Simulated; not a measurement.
# Li4O8Bi4, BLYP: a self-consistent calculation at fixed positions

Program: an electronic-structure code (development build), plane waves with its own PAW datasets. The cell is a known structure type with other elements put in, at an estimated volume. It was generated, and needn't be a real material.

## Input

Lengths are in Å, energies in eV and positions fractional. Keys for the starting density, mixing and convergence are left out.

```yaml
crystal:
  lattice:
    - [5.894606, 0.0, 0.0]
    - [0.0, 6.956619, 0.0]
    - [0.0, 0.0, 5.46849]
  atoms:
    - { symbol: Li, position: [0.418, 0.128, 0.51] }
    - { symbol: Li, position: [0.582, 0.872, 0.01] }
    - { symbol: Li, position: [0.082, 0.628, 0.01] }
    - { symbol: Li, position: [0.918, 0.372, 0.51] }
    - { symbol: O, position: [0.0682, 0.1117, 0.3695] }
    - { symbol: O, position: [0.9318, 0.8883, 0.8695] }
    - { symbol: O, position: [0.4318, 0.6117, 0.8695] }
    - { symbol: O, position: [0.5682, 0.3883, 0.3695] }
    - { symbol: Bi, position: [0.08226, 0.12627, 0.0] }
    - { symbol: Bi, position: [0.91774, 0.87373, 0.5] }
    - { symbol: Bi, position: [0.41774, 0.62627, 0.5] }
    - { symbol: Bi, position: [0.58226, 0.37373, 0.0] }
    - { symbol: O, position: [0.4069, 0.1376, 0.8937] }
    - { symbol: O, position: [0.5931, 0.8624, 0.3937] }
    - { symbol: O, position: [0.0931, 0.6376, 0.3937] }
    - { symbol: O, position: [0.9069, 0.3624, 0.8937] }
kpoints:
  mp_grid: { grid: [3, 3, 4], shift: [0.0, 0.0, 0.0] }
magnetization:
  spin_polarized: false
scf:
  occupations: { method: fermi_dirac, width: 0.0264 }
  lower_state_search: "off"
hamiltonian:
  pseudopotentials: { kind: paw }
  xc: blyp
basis:
  ecutwfc: 420
```

## Result

- Free energy: -55069.8084 eV per cell, -3441.8630 eV per atom (its zero depends on the PAW datasets)
- Energy extrapolated to zero smearing: -55069.8084 eV per cell
- Valence electrons: 120
- k-points at the start of the run: 12
- Spin: not polarised

Electrons near each atom are the smooth valence density's integral over a sphere (radii in Å: Li 1.40, O 0.95, Bi 1.40). The spheres may overlap, only waves up to 11 Å⁻¹ are summed, and the values aren't ionic charges.

| Atom | Electrons |
|---|---|
| Li 1 | 2.87 |
| Li 2 | 2.87 |
| Li 3 | 2.87 |
| Li 4 | 2.87 |
| O 5 | 5.81 |
| O 6 | 5.81 |
| O 7 | 5.81 |
| O 8 | 5.81 |
| Bi 9 | 13.44 |
| Bi 10 | 13.44 |
| Bi 11 | 13.44 |
| Bi 12 | 13.44 |
| O 13 | 5.82 |
| O 14 | 5.82 |
| O 15 | 5.82 |
| O 16 | 5.82 |

Long-wave Fourier components of the smooth valence density, as the integral over the cell of the density times exp(-iG·r), in electrons:

| h k l | d, Å | Re | Im |
|---|---|---|---|
| 1 1 0 | 4.497 | 24.2 | 0.00 |
| 1 -1 0 | 4.497 | 24.2 | 0.00 |
| 0 1 1 | 4.299 | 0.39 | -26.9 |
| 0 1 -1 | 4.299 | -0.39 | -26.9 |
| 0 2 0 | 3.478 | -0.73 | 0.00 |
| 1 1 1 | 3.474 | -0.01 | -11.1 |
| 1 1 -1 | 3.474 | 0.01 | -11.1 |
| 1 -1 1 | 3.474 | -0.01 | -11.1 |
| 1 -1 -1 | 3.474 | 0.01 | -11.1 |
| 1 2 0 | 2.996 | -36.8 | 0.00 |
| 1 -2 0 | 2.996 | 36.8 | 0.00 |
| 2 0 0 | 2.947 | 38.7 | 0.00 |
| 0 0 2 | 2.734 | 38.4 | 33.0 |
| 2 1 0 | 2.714 | -9.30 | 0.00 |

This state isn't known to be the ground state.
